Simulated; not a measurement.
# Ag3IS, PBE: a self-consistent calculation at fixed positions

Program: an electronic-structure code (development build), plane waves with its own PAW datasets. The cell is strained, with displaced atoms. It was generated, and needn't be a real material.

## Input

Lengths are in Å, energies in eV and positions fractional. Keys for the starting density, mixing and convergence are left out.

```yaml
crystal:
  lattice:
    - [4.844185, -0.000708, -0.000452]
    - [-0.000708, 4.845978, -0.000166]
    - [-0.000452, -0.000166, 4.842004]
  atoms:
    - { symbol: Ag, position: [0.534086, 0.375771, 0.055666] }
    - { symbol: Ag, position: [0.024134, 0.512811, 0.403614] }
    - { symbol: Ag, position: [0.38952, 0.00054, 0.536352] }
    - { symbol: I, position: [0.967977, 0.982508, 0.024105] }
    - { symbol: S, position: [0.528876, 0.53154, 0.549522] }
kpoints:
  mp_grid: { grid: [4, 4, 4], shift: [0.5, 0.5, 0.5] }
magnetization:
  spin_polarized: false
scf:
  occupations: { method: fermi_dirac, width: 0.0357 }
  lower_state_search: "off"
hamiltonian:
  pseudopotentials: { kind: paw }
  xc: pbe
basis:
  ecutwfc: 420
```

## Result

- Free energy: -31186.9105 eV per cell, -6237.3821 eV per atom (its zero depends on the PAW datasets)
- Energy extrapolated to zero smearing: -31186.9105 eV per cell
- Valence electrons: 80
- k-points at the start of the run: 32
- Spin: not polarised

Electrons near each atom are the smooth valence density's integral over a sphere (radii in Å: Ag 1.40, I 1.40, S 1.32). The spheres may overlap, only waves up to 11 Å⁻¹ are summed, and the values aren't ionic charges.

| Atom | Electrons |
|---|---|
| Ag 1 | 18.03 |
| Ag 2 | 18.03 |
| Ag 3 | 18.02 |
| I 4 | 15.09 |
| S 5 | 5.45 |

Long-wave Fourier components of the smooth valence density, as its integral over the cell times exp(-iG·r), in electrons:

| h k l | d, Å | Re | Im |
|---|---|---|---|
| 0 1 0 | 4.846 | -2.09 | -7.66 |
| 1 0 0 | 4.844 | -3.09 | -5.73 |
| 0 0 1 | 4.842 | -4.43 | -11.7 |
| 1 -1 0 | 3.426 | -2.42 | -18.3 |
| 1 1 0 | 3.425 | 1.26 | 4.02 |
| 0 1 -1 | 3.425 | 5.37 | -21.0 |
| 0 1 1 | 3.425 | -0.01 | 2.27 |
| 1 0 -1 | 3.425 | -1.64 | 22.8 |
| 1 0 1 | 3.424 | 2.31 | 6.54 |
| 1 -1 -1 | 2.797 | 33.2 | -3.60 |
| 1 -1 1 | 2.797 | 31.0 | -0.06 |
| 1 1 -1 | 2.797 | 28.8 | 14.5 |
| 1 1 1 | 2.796 | 41.2 | 15.3 |
| 0 2 0 | 2.423 | 30.5 | 9.95 |

This state isn't known to be the ground state.
